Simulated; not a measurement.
# Nb2P2Mn2, HSE06: a self-consistent calculation at fixed positions

Program: an electronic-structure code (development build), plane waves with its own PAW datasets. The cell is a known structure type with other elements put in, then strained and with its atoms displaced. It was generated, and needn't be a real material.

## Input

Lengths are in Å, energies in eV and positions fractional. Keys for the starting density, mixing and convergence are left out.

```yaml
crystal:
  lattice:
    - [3.615457, 0.106717, -0.02088]
    - [0.106717, 3.560459, 0.123209]
    - [-0.037554, 0.221603, 6.898452]
  atoms:
    - { symbol: Nb, position: [0.967324, 0.489226, 0.636402] }
    - { symbol: Nb, position: [0.507222, 0.992998, 0.362095] }
    - { symbol: P, position: [0.000521, 0.456492, 0.170186] }
    - { symbol: P, position: [0.469157, 0.023361, 0.806937] }
    - { symbol: Mn, position: [0.984024, 0.004694, 0.004647] }
    - { symbol: Mn, position: [0.461582, 0.472676, 0.030989] }
kpoints:
  mp_grid: { grid: [3, 3, 2], shift: [0, 0, 0] }
magnetization:
  spin_polarized: false
scf:
  occupations: { method: fermi_dirac, width: 0.0507 }
hamiltonian:
  pseudopotentials: { kind: paw }
  xc: hse06
basis:
  ecutwfc: 420
```

## Result

The hybrid ran on the mesh above. Its free energy and density were then corrected to a 5×5×3 mesh, by adding the change that a PBE run showed between the two meshes.

- Free energy: -18415.2822 eV per cell, -3069.2137 eV per atom (its zero depends on the PAW datasets)
- Valence electrons: 66
- k-points at the start of the run: 10
- Spin: not polarised

Electrons near each atom are the smooth valence density's integral over a sphere (radii in Å: Nb 1.40, P 1.39, Mn 1.40). The spheres may overlap, only waves up to 11 Å⁻¹ are summed, and the values aren't ionic charges.

| Atom | Electrons |
|---|---|
| Nb 1 | 11.07 |
| Nb 2 | 11.09 |
| P 3 | 6.07 |
| P 4 | 5.09 |
| Mn 5 | 15.71 |
| Mn 6 | 15.79 |

Long-wave Fourier components of the smooth valence density, as its integral over the cell times exp(-iG·r), in electrons:

| h k l | d, Å | Re | Im |
|---|---|---|---|
| 0 0 1 | 6.886 | 16.3 | -2.96 |
| 1 0 0 | 3.610 | 0.19 | -0.09 |
| 0 1 0 | 3.550 | 0.21 | -3.56 |
| 0 0 2 | 3.443 | 16.7 | -5.50 |
| 0 1 1 | 3.245 | 0.18 | -8.09 |
| 1 0 -1 | 3.216 | 1.79 | -11.8 |
| 1 0 1 | 3.179 | -0.16 | 6.05 |
| 0 1 -1 | 3.072 | 0.12 | 3.01 |
| 1 1 0 | 2.611 | 4.67 | 2.61 |
| 0 1 2 | 2.559 | -1.02 | 14.2 |
| 1 0 -2 | 2.510 | 1.11 | 8.03 |
| 1 0 2 | 2.474 | 1.40 | -9.98 |
| 1 1 1 | 2.474 | 24.7 | 3.20 |
| 1 -1 0 | 2.459 | 5.97 | 1.53 |

This state isn't known to be the ground state.
